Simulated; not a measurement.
# Sn4Sb4, PBE: a self-consistent calculation at fixed positions

Program: an electronic-structure code (development build), plane waves with its own PAW datasets. The cell is a slab in vacuum. It was generated, and needn't be a real material.

## Input

Lengths are in Å, energies in eV and positions fractional. Keys for the starting density, mixing and convergence are left out.

```yaml
crystal:
  lattice:
    - [4.431227, 0.0, 0.0]
    - [-2.350239, -7.192395, 0.0]
    - [0.0, 0.0, 19.494262]
  atoms:
    - { symbol: Sn, position: [0.936221, 0.118469, 0.025525] }
    - { symbol: Sn, position: [0.657702, 0.567892, 0.123601] }
    - { symbol: Sn, position: [0.395217, 0.024156, 0.21538] }
    - { symbol: Sn, position: [0.11588, 0.488464, 0.313191] }
    - { symbol: Sb, position: [0.301954, 0.844968, 0.075356] }
    - { symbol: Sb, position: [0.025156, 0.304411, 0.170643] }
    - { symbol: Sb, position: [0.751171, 0.755434, 0.263752] }
    - { symbol: Sb, position: [0.477101, 0.214541, 0.366343] }
kpoints:
  mp_grid: { grid: [4, 3, 1], shift: [0.0, 0.5, 0.0] }
magnetization:
  spin_polarized: false
scf:
  occupations: { method: fermi_dirac }
  lower_state_search: "off"
hamiltonian:
  pseudopotentials: { kind: paw }
  xc: pbe
basis:
  ecutwfc: 420
```

## Result

- Free energy: -50032.7825 eV per cell, -6254.0978 eV per atom (its zero depends on the PAW datasets)
- Energy extrapolated to zero smearing: -50032.6811 eV per cell
- Valence electrons: 116
- k-points at the start of the run: 7
- Spin: not polarised

Electrons near each atom are the smooth valence density's integral over a sphere (radii in Å: Sn 1.40, Sb 1.40). The spheres may overlap, only waves up to 11 Å⁻¹ are summed, and the values aren't ionic charges.

| Atom | Electrons |
|---|---|
| Sn 1 | 12.03 |
| Sn 2 | 12.11 |
| Sn 3 | 12.12 |
| Sn 4 | 12.08 |
| Sb 5 | 13.02 |
| Sb 6 | 13.06 |
| Sb 7 | 13.02 |
| Sb 8 | 12.89 |

Long-wave Fourier components of the smooth valence density, as its integral over the cell times exp(-iG·r), in electrons:

| h k l | d, Å | Re | Im |
|---|---|---|---|
| 0 0 1 | 19.494 | 30.1 | -83.4 |
| 0 0 2 | 9.747 | -23.3 | -20.3 |
| 0 1 0 | 7.192 | 4.21 | -7.27 |
| 0 1 1 | 6.748 | 7.97 | 10.3 |
| 0 1 -1 | 6.748 | 13.6 | 2.98 |
| 0 0 3 | 6.498 | 9.15 | -7.22 |
| 0 1 2 | 5.787 | 22.2 | -8.38 |
| 0 1 -2 | 5.787 | 0.63 | 0.90 |
| 0 0 4 | 4.874 | -4.37 | -16.6 |
| 0 1 3 | 4.822 | -1.69 | -3.15 |
| 0 1 -3 | 4.822 | 10.7 | -3.14 |
| 1 -1 0 | 4.257 | -3.82 | 0.93 |
| 1 0 0 | 4.212 | -0.18 | -3.26 |
| 1 -1 1 | 4.159 | -1.87 | 13.7 |

This state isn't known to be the ground state.
